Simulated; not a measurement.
# K7P8Mn8, PBEsol: a self-consistent calculation at fixed positions

Program: an electronic-structure code (development build), plane waves with its own PAW datasets. The cell is a crystal's, with a point defect. It was generated, and needn't be a real material.

## Input

Lengths are in Å, energies in eV and positions fractional. Keys for the starting density, mixing and convergence are left out.

```yaml
crystal:
  lattice:
    - [8.418299, -0.18516, -0.167114]
    - [-0.18516, 8.421072, 0.204759]
    - [-0.150285, 0.184139, 7.758036]
  atoms:
    - { symbol: K, position: [0.997556, 0.261045, 0.63841] }
    - { symbol: K, position: [0.015827, 0.774393, 0.627187] }
    - { symbol: K, position: [0.483437, 0.751588, 0.659442] }
    - { symbol: K, position: [0.272369, 0.994369, 0.362797] }
    - { symbol: K, position: [0.241435, 0.511395, 0.342626] }
    - { symbol: K, position: [0.736477, 0.010548, 0.358936] }
    - { symbol: K, position: [0.739933, 0.50354, 0.359284] }
    - { symbol: P, position: [0.978089, 0.239754, 0.191379] }
    - { symbol: P, position: [0.991998, 0.762473, 0.184901] }
    - { symbol: P, position: [0.492662, 0.253756, 0.172098] }
    - { symbol: P, position: [0.486061, 0.755028, 0.174076] }
    - { symbol: P, position: [0.235337, 0.008541, 0.797122] }
    - { symbol: P, position: [0.232821, 0.493621, 0.825895] }
    - { symbol: P, position: [0.75045, 0.014509, 0.832938] }
    - { symbol: P, position: [0.761782, 0.494521, 0.840525] }
    - { symbol: Mn, position: [0.984161, 0.016401, 0.005442], spin: 4.5 }
    - { symbol: Mn, position: [0.99218, 0.491611, 0.991686], spin: 4.5 }
    - { symbol: Mn, position: [0.511262, 0.989177, 0.995067], spin: 4.5 }
    - { symbol: Mn, position: [0.510144, 0.50453, 0.991035], spin: 4.5 }
    - { symbol: Mn, position: [0.239075, 0.244828, 0.006609], spin: 4.5 }
    - { symbol: Mn, position: [0.262633, 0.76508, 0.027948], spin: 4.5 }
    - { symbol: Mn, position: [0.760507, 0.262637, 0.987968], spin: 4.5 }
    - { symbol: Mn, position: [0.747698, 0.751376, 0.009462], spin: 4.5 }
kpoints:
  mp_grid: { grid: [2, 2, 3], shift: [0.0, 0.5, 0.0] }
magnetization:
  spin_polarized: true
scf:
  occupations: { method: fermi_dirac }
hamiltonian:
  pseudopotentials: { kind: paw }
  xc: pbesol
basis:
  ecutwfc: 420
```

## Result

- Free energy: -47488.0022 eV per cell, -2064.6957 eV per atom (its zero depends on the PAW datasets)
- Energy extrapolated to zero smearing: -47487.8907 eV per cell
- Valence electrons: 223
- k-points at the start of the run: 6
- Spin: collinear

Electrons near each atom are the smooth valence density's integral over a sphere (radii in Å: K 1.40, P 1.39, Mn 1.40). The spheres may overlap, only waves up to 11 Å⁻¹ are summed, and the values aren't ionic charges. The spin moments are the program's own, from other spheres that don't overlap.

| Atom | Electrons | Spin moment, μB |
|---|---|---|
| K 1 | 7.88 | 0.00 |
| K 2 | 7.87 | 0.00 |
| K 3 | 7.87 | 0.01 |
| K 4 | 7.88 | 0.00 |
| K 5 | 7.88 | 0.00 |
| K 6 | 7.88 | 0.00 |
| K 7 | 7.86 | 0.00 |
| P 8 | 4.56 | 0.01 |
| P 9 | 4.49 | 0.00 |
| P 10 | 4.47 | 0.02 |
| P 11 | 4.78 | 0.00 |
| P 12 | 4.36 | -0.02 |
| P 13 | 4.46 | -0.01 |
| P 14 | 4.62 | -0.01 |
| P 15 | 4.80 | 0.00 |
| Mn 16 | 14.35 | 3.25 |
| Mn 17 | 14.39 | 3.16 |
| Mn 18 | 14.25 | 3.40 |
| Mn 19 | 14.18 | 3.53 |
| Mn 20 | 14.18 | -3.51 |
| Mn 21 | 14.32 | -3.25 |
| Mn 22 | 14.52 | -2.97 |
| Mn 23 | 14.23 | -3.46 |

Long-wave Fourier components of the smooth valence density, as its integral over the cell times exp(-iG·r), in electrons:

| h k l | d, Å | Re | Im |
|---|---|---|---|
| 0 1 0 | 8.408 | 2.18 | 6.62 |
| 1 0 0 | 8.408 | 8.01 | 2.79 |
| 0 0 1 | 7.747 | 92.8 | -8.14 |
| 1 -1 0 | 6.076 | -4.46 | 11.9 |
| 0 1 1 | 5.835 | -2.32 | -6.75 |
| 1 1 0 | 5.823 | 2.25 | -15.7 |
| 1 0 -1 | 5.807 | -2.83 | -0.50 |
| 1 0 1 | 5.593 | -5.96 | 11.4 |
| 0 1 -1 | 5.569 | -0.02 | -4.70 |
| 1 -1 -1 | 4.929 | 7.04 | 2.07 |
| 1 1 1 | 4.669 | 5.48 | -3.13 |
| 1 -1 1 | 4.645 | -3.42 | 2.09 |
| 1 1 -1 | 4.641 | -7.82 | -3.25 |
| 0 2 0 | 4.204 | 6.47 | 4.75 |

This state isn't known to be the ground state.
